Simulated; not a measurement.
# NbF6Cs2, PBEsol: a self-consistent calculation at fixed positions

Program: an electronic-structure code (development build), plane waves with its own PAW datasets. The cell is a known structure type with other elements put in, at an estimated volume. It was generated, and needn't be a real material.

## Input

Lengths are in Å, energies in eV and positions fractional. Keys for the starting density, mixing and convergence are left out.

```yaml
crystal:
  lattice:
    - [3.060521, 5.300974, 0.0]
    - [-3.060521, 5.300974, 0.0]
    - [0.0, 0.0, 4.84025]
  atoms:
    - { symbol: Nb, position: [0.0, 0.0, 0.0] }
    - { symbol: F, position: [0.156, 0.688, 0.202] }
    - { symbol: F, position: [0.156, 0.156, 0.202] }
    - { symbol: F, position: [0.688, 0.156, 0.202] }
    - { symbol: F, position: [0.844, 0.312, 0.798] }
    - { symbol: F, position: [0.312, 0.844, 0.798] }
    - { symbol: F, position: [0.844, 0.844, 0.798] }
    - { symbol: Cs, position: [0.33333, 0.33334, 0.669] }
    - { symbol: Cs, position: [0.66667, 0.66666, 0.331] }
kpoints:
  mp_grid: { grid: [4, 4, 4], shift: [0.0, 0.0, 0.0] }
magnetization:
  spin_polarized: false
scf:
  occupations: { method: fermi_dirac, width: 0.0983 }
  lower_state_search: "off"
hamiltonian:
  pseudopotentials: { kind: paw }
  xc: pbesol
basis:
  ecutwfc: 420
```

## Result

- Free energy: -20479.5030 eV per cell, -2275.5003 eV per atom (its zero depends on the PAW datasets)
- Energy extrapolated to zero smearing: -20479.3842 eV per cell
- Valence electrons: 73
- k-points at the start of the run: 13
- Spin: not polarised

Electrons near each atom are the smooth valence density's integral over a sphere (radii in Å: Nb 1.40, F 0.96, Cs 1.40). The spheres may overlap, only waves up to 11 Å⁻¹ are summed, and the values aren't ionic charges.

| Atom | Electrons |
|---|---|
| Nb 1 | 12.47 |
| F 2 | 6.75 |
| F 3 | 6.75 |
| F 4 | 6.75 |
| F 5 | 6.75 |
| F 6 | 6.75 |
| F 7 | 6.75 |
| Cs 8 | 6.70 |
| Cs 9 | 6.70 |

Long-wave Fourier components of the smooth valence density, as its integral over the cell times exp(-iG·r), in electrons:

| h k l | d, Å | Re | Im |
|---|---|---|---|
| 0 1 0 | 5.301 | 13.5 | 0.00 |
| 1 0 0 | 5.301 | 13.5 | 0.00 |
| 1 1 0 | 5.301 | 13.5 | 0.00 |
| 0 0 1 | 4.840 | 15.5 | 0.00 |
| 0 1 1 | 3.574 | 10.1 | 0.00 |
| 0 1 -1 | 3.574 | 14.6 | 0.00 |
| 1 0 1 | 3.574 | 10.1 | 0.00 |
| 1 0 -1 | 3.574 | 14.6 | 0.00 |
| 1 1 1 | 3.574 | 14.6 | 0.00 |
| 1 1 -1 | 3.574 | 10.1 | 0.00 |
| 1 2 0 | 3.061 | 2.43 | 0.00 |
| 1 -1 0 | 3.061 | 2.43 | 0.00 |
| 2 1 0 | 3.061 | 2.43 | 0.00 |
| 0 2 0 | 2.651 | -11.4 | 0.00 |

This state isn't known to be the ground state.
